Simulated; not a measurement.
# Si4Hf4Pt4, a composed functional: a self-consistent calculation at fixed positions

Program: an electronic-structure code (development build), plane waves with its own PAW datasets. The cell is strained, with displaced atoms. It was generated, and needn't be a real material.

## Input

Lengths are in Å, energies in eV and positions fractional. Keys for the starting density, mixing and convergence are left out.

```yaml
crystal:
  lattice:
    - [6.441485, -0.0048, -0.002093]
    - [-0.002846, 3.816577, 0.000458]
    - [-0.002399, 0.000885, 7.381417]
  atoms:
    - { symbol: Si, position: [0.758575, 0.278208, 0.629997] }
    - { symbol: Si, position: [0.738888, 0.752189, 0.113443] }
    - { symbol: Si, position: [0.254996, 0.243034, 0.882504] }
    - { symbol: Si, position: [0.239865, 0.767513, 0.383564] }
    - { symbol: Hf, position: [0.03072, 0.258863, 0.177989] }
    - { symbol: Hf, position: [0.480022, 0.741019, 0.671685] }
    - { symbol: Hf, position: [0.521836, 0.244636, 0.318847] }
    - { symbol: Hf, position: [0.981324, 0.753891, 0.82521] }
    - { symbol: Pt, position: [0.140897, 0.20888, 0.567792] }
    - { symbol: Pt, position: [0.358448, 0.76132, 0.07703] }
    - { symbol: Pt, position: [0.649986, 0.245281, 0.923256] }
    - { symbol: Pt, position: [0.854487, 0.747749, 0.437754] }
kpoints:
  mp_grid: { grid: [3, 5, 3], shift: [0.5, 0.5, 0.5] }
magnetization:
  spin_polarized: false
scf:
  occupations: { method: fermi_dirac }
  lower_state_search: "off"
hamiltonian:
  pseudopotentials: { kind: paw }
  xc: { exchange: slater, correlation: lda }
basis:
  ecutwfc: 420
```

## Result

- Free energy: -113335.3062 eV per cell, -9444.6088 eV per atom (its zero depends on the PAW datasets)
- Energy extrapolated to zero smearing: -113335.2771 eV per cell
- Valence electrons: 192
- k-points at the start of the run: 23
- Spin: not polarised

Electrons near each atom are the smooth valence density's integral over a sphere (radii in Å: Si 1.40, Hf 1.40, Pt 1.40). The spheres may overlap, only waves up to 11 Å⁻¹ are summed, and the values aren't ionic charges.

| Atom | Electrons |
|---|---|
| Si 1 | 4.28 |
| Si 2 | 4.08 |
| Si 3 | 4.07 |
| Si 4 | 4.28 |
| Hf 5 | 24.20 |
| Hf 6 | 24.22 |
| Hf 7 | 24.19 |
| Hf 8 | 24.26 |
| Pt 9 | 17.46 |
| Pt 10 | 17.43 |
| Pt 11 | 17.46 |
| Pt 12 | 17.38 |

Long-wave Fourier components of the smooth valence density, as the integral over the cell of the density times exp(-iG·r), in electrons:

| h k l | d, Å | Re | Im |
|---|---|---|---|
| 0 0 1 | 7.381 | -0.83 | -0.09 |
| 1 0 0 | 6.441 | 0.28 | -0.68 |
| 1 0 -1 | 4.855 | 8.63 | -1.78 |
| 1 0 1 | 4.852 | 3.05 | 0.94 |
| 0 1 0 | 3.817 | 3.38 | 0.46 |
| 0 0 2 | 3.691 | -14.7 | -1.55 |
| 0 1 1 | 3.390 | -43.9 | -0.61 |
| 0 1 -1 | 3.390 | 41.0 | -1.96 |
| 1 -1 0 | 3.286 | 1.33 | -2.55 |
| 1 1 0 | 3.281 | 0.53 | -3.16 |
| 2 0 0 | 3.221 | 53.3 | -3.01 |
| 1 0 -2 | 3.203 | 33.0 | -0.66 |
| 1 0 2 | 3.201 | -29.2 | 3.11 |
| 1 -1 -1 | 3.002 | -26.9 | -1.29 |

This state isn't known to be the ground state.
